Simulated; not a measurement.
# Cm4Si8, PBE: a self-consistent calculation at fixed positions

Program: an electronic-structure code (development build), plane waves with its own PAW datasets. The cell matches entry 1536282 of the Crystallography Open Database, at 0.993 times its volume per atom.

## Input

Lengths are in Å, energies in eV and positions fractional. Keys for the starting density, mixing and convergence are left out.

```yaml
crystal:
  lattice:
    - [-3.95396567, 3.95396567, 13.68872294]
    - [1.97698284, -1.97698284, 6.84436147]
    - [1.97698284, 1.97698284, -6.84436147]
  atoms:
    - { symbol: Cm, position: [0.0, 0.0, 0.0] }
    - { symbol: Cm, position: [0.5, 0.0, 0.0] }
    - { symbol: Cm, position: [0.375, 0.25, 0.5] }
    - { symbol: Cm, position: [0.875, 0.25, 0.5] }
    - { symbol: Si, position: [0.2085, 0.417, 0.0] }
    - { symbol: Si, position: [0.7085, 0.417, 0.0] }
    - { symbol: Si, position: [0.0835, 0.667, 0.5] }
    - { symbol: Si, position: [0.5835, 0.667, 0.5] }
    - { symbol: Si, position: [0.1665, 0.833, 0.5] }
    - { symbol: Si, position: [0.6665, 0.833, 0.5] }
    - { symbol: Si, position: [0.2915, 0.583, 0.0] }
    - { symbol: Si, position: [0.7915, 0.583, 0.0] }
kpoints:
  mp_grid: { grid: [3, 5, 6], shift: [0.5, 0.0, 0.5] }
magnetization:
  spin_polarized: true
scf:
  occupations: { method: fermi_dirac }
hamiltonian:
  pseudopotentials: { kind: paw }
  xc: pbe
basis:
  ecutwfc: 420
```

## Result

- Free energy: -69869.7407 eV per cell, -5822.4784 eV per atom (its zero depends on the PAW datasets)
- Energy extrapolated to zero smearing: -69869.6228 eV per cell
- Valence electrons: 104
- k-points at the start of the run: 45 (the crystal's symmetry wasn't imposed)
- Spin: collinear
- Total spin moment of the cell: about 0.0 μB

Electrons near each atom are the smooth valence density's integral over a sphere (radii in Å: Cm 1.40, Si 1.40). The spheres may overlap, only waves up to 11 Å⁻¹ are summed, and the values aren't ionic charges. The spin moments are the program's own, from other spheres that don't overlap.

| Atom | Electrons | Spin moment, μB |
|---|---|---|
| Cm 1 | 15.53 | -6.45 |
| Cm 2 | 15.53 | 6.45 |
| Cm 3 | 15.53 | 6.45 |
| Cm 4 | 15.53 | -6.45 |
| Si 5 | 3.84 | 0.00 |
| Si 6 | 3.84 | 0.00 |
| Si 7 | 3.83 | 0.01 |
| Si 8 | 3.83 | -0.01 |
| Si 9 | 3.84 | 0.00 |
| Si 10 | 3.84 | 0.00 |
| Si 11 | 3.83 | -0.01 |
| Si 12 | 3.83 | 0.01 |

Long-wave Fourier components of the smooth valence density, as its integral over the cell times exp(-iG·r), in electrons:

| h k l | d, Å | Re | Im |
|---|---|---|---|
| 0 1 0 | 3.799 | 17.3 | -17.3 |
| 2 0 -1 | 3.799 | 17.3 | -17.3 |
| 0 1 -1 | 3.799 | 17.3 | 17.3 |
| 2 0 0 | 3.799 | 17.3 | 17.3 |
| 4 2 -2 | 3.422 | 37.4 | 0.00 |
| 2 2 -1 | 2.988 | 18.9 | 18.9 |
| 4 1 -2 | 2.988 | 18.9 | 18.9 |
| 2 2 -2 | 2.988 | 18.9 | -18.9 |
| 4 1 -1 | 2.988 | 18.9 | -18.9 |
| 2 1 0 | 2.588 | 34.7 | 0.00 |
| 2 1 -2 | 2.588 | 34.7 | 0.00 |
| 0 2 -1 | 2.588 | 34.7 | 0.00 |
| 4 0 -1 | 2.588 | 34.7 | 0.00 |
| 4 3 -2 | 2.251 | 14.2 | -14.2 |

This state isn't known to be the ground state. An open f shell has many self-consistent states, and a run often ends in a higher one.
